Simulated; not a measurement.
# Se, r2SCAN: a self-consistent calculation at fixed positions

Program: an electronic-structure code (development build), plane waves with its own PAW datasets. The system is an isolated atom, molecule or cluster in a periodic box.

## Input

Lengths are in Å, energies in eV and positions fractional. Keys for the starting density, mixing and convergence are left out.

```yaml
crystal:
  lattice:
    - [8.819795, 0.0, 0.0]
    - [0.0, 8.284887, 0.0]
    - [0.0, 0.0, 11.438077]
  atoms:
    - { symbol: Se, position: [0.266402, 0.070024, 0.220171] }
kpoints:
  mp_grid: { grid: [1, 1, 1], shift: [0.0, 0.0, 0.0] }
magnetization:
  spin_polarized: false
scf:
  occupations: { method: fermi_dirac }
  lower_state_search: "off"
hamiltonian:
  pseudopotentials: { kind: paw }
  xc: r2scan
basis:
  ecutwfc: 500
```

## Result

- Free energy: -5474.6263 eV per cell, -5474.6263 eV per atom (its zero depends on the PAW datasets)
- Energy extrapolated to zero smearing: -5474.4353 eV per cell
- Valence electrons: 16
- k-points at the start of the run: 1
- Spin: not polarised

Electrons near each atom are the smooth valence density's integral over a sphere (radii in Å: Se 1.40). The spheres may overlap, only waves up to 11 Å⁻¹ are summed, and the values aren't ionic charges.

| Atom | Electrons |
|---|---|
| Se 1 | 14.46 |

Long-wave Fourier components of the smooth valence density, as its integral over the cell times exp(-iG·r), in electrons:

| h k l | d, Å | Re | Im |
|---|---|---|---|
| 0 0 1 | 11.438 | 2.88 | -15.2 |
| 1 0 0 | 8.820 | -1.56 | -15.1 |
| 0 1 0 | 8.285 | 13.6 | -6.40 |
| 1 0 1 | 6.984 | -14.6 | -1.24 |
| 1 0 -1 | 6.984 | 14.0 | -4.20 |
| 0 1 1 | 6.710 | -3.64 | -14.1 |
| 0 1 -1 | 6.710 | 8.55 | 11.8 |
| 1 1 0 | 6.039 | -7.37 | -12.2 |
| 1 -1 0 | 6.039 | 4.71 | -13.5 |
| 0 0 2 | 5.719 | -13.1 | -5.15 |
| 1 1 1 | 5.340 | -13.0 | 4.82 |
| 1 1 -1 | 5.340 | 10.3 | -9.24 |
| 1 -1 1 | 5.340 | -12.0 | -6.93 |
| 1 -1 -1 | 5.340 | 13.7 | 2.06 |

This state isn't known to be the ground state.
